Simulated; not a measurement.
# Hg4As6I2, r2SCAN: a self-consistent calculation at fixed positions

Program: an electronic-structure code (development build), plane waves with its own PAW datasets. The cell is a slab in vacuum. It was generated, and needn't be a real material.

## Input

Lengths are in Å, energies in eV and positions fractional. Keys for the starting density, mixing and convergence are left out.

```yaml
crystal:
  lattice:
    - [6.363712, 0.0, 0.0]
    - [0.789032, 7.79304, 0.0]
    - [0.0, 0.0, 22.33046274]
  atoms:
    - { symbol: Hg, position: [0.108306, 0.737809, 0.38064594] }
    - { symbol: Hg, position: [0.467581, 0.876658, 0.52640332] }
    - { symbol: Hg, position: [0.886058, 0.316873, 0.44630282] }
    - { symbol: Hg, position: [0.269944, 0.330172, 0.57454446] }
    - { symbol: As, position: [0.931492, 0.146527, 0.59790147] }
    - { symbol: As, position: [0.74386, 0.545265, 0.53506198] }
    - { symbol: As, position: [0.844139, 0.020577, 0.50999296] }
    - { symbol: As, position: [0.033146, 0.611402, 0.57709172] }
    - { symbol: As, position: [0.113722, 0.873724, 0.50054397] }
    - { symbol: As, position: [0.638103, 0.351513, 0.61935406] }
    - { symbol: I, position: [0.638237, 0.785106, 0.39457206] }
    - { symbol: I, position: [0.300828, 0.291744, 0.45337749] }
kpoints:
  mp_grid: { grid: [3, 3, 1], shift: [0.5, 0.5, 0.0] }
magnetization:
  spin_polarized: false
scf:
  occupations: { method: fermi_dirac, width: 0.1105 }
  lower_state_search: "off"
hamiltonian:
  pseudopotentials: { kind: paw }
  xc: r2scan
efield:
  axis: 3
  dipole_correction: true
  amplitude: 0.114
basis:
  ecutwfc: 500
```

## Result

- Free energy: -99549.5613 eV per cell, -8295.7968 eV per atom (its zero depends on the PAW datasets)
- Energy extrapolated to zero smearing: -99549.4746 eV per cell
- Valence electrons: 204
- k-points at the start of the run: 5
- Spin: not polarised

Electrons near each atom are the smooth valence density's integral over a sphere (radii in Å: Hg 1.40, As 1.40, I 1.40). The spheres may overlap, only waves up to 11 Å⁻¹ are summed, and the values aren't ionic charges.

| Atom | Electrons |
|---|---|
| Hg 1 | 18.47 |
| Hg 2 | 18.64 |
| Hg 3 | 18.59 |
| Hg 4 | 18.73 |
| As 5 | 14.15 |
| As 6 | 14.19 |
| As 7 | 14.71 |
| As 8 | 14.16 |
| As 9 | 14.69 |
| As 10 | 14.04 |
| I 11 | 15.05 |
| I 12 | 15.17 |

Long-wave Fourier components of the smooth valence density, as the integral over the cell of the density times exp(-iG·r), in electrons:

| h k l | d, Å | Re | Im |
|---|---|---|---|
| 0 0 1 | 22.331 | -180 | 6.78 |
| 0 0 2 | 11.165 | 119 | -13.8 |
| 0 1 0 | 7.793 | -5.61 | -2.69 |
| 0 0 3 | 7.444 | -48.4 | 20.1 |
| 0 1 1 | 7.358 | 28.4 | -3.28 |
| 0 1 -1 | 7.358 | -23.7 | 10.8 |
| 0 1 2 | 6.390 | -28.6 | 5.04 |
| 0 1 -2 | 6.390 | 40.7 | -16.0 |
| 1 0 0 | 6.331 | 27.1 | 5.52 |
| 1 0 1 | 6.091 | -28.7 | -6.78 |
| 1 0 -1 | 6.091 | -18.9 | -1.52 |
| 0 0 4 | 5.583 | -5.71 | -23.6 |
| 1 0 2 | 5.508 | 20.7 | 3.87 |
| 1 0 -2 | 5.508 | 9.57 | -1.89 |

This state isn't known to be the ground state.
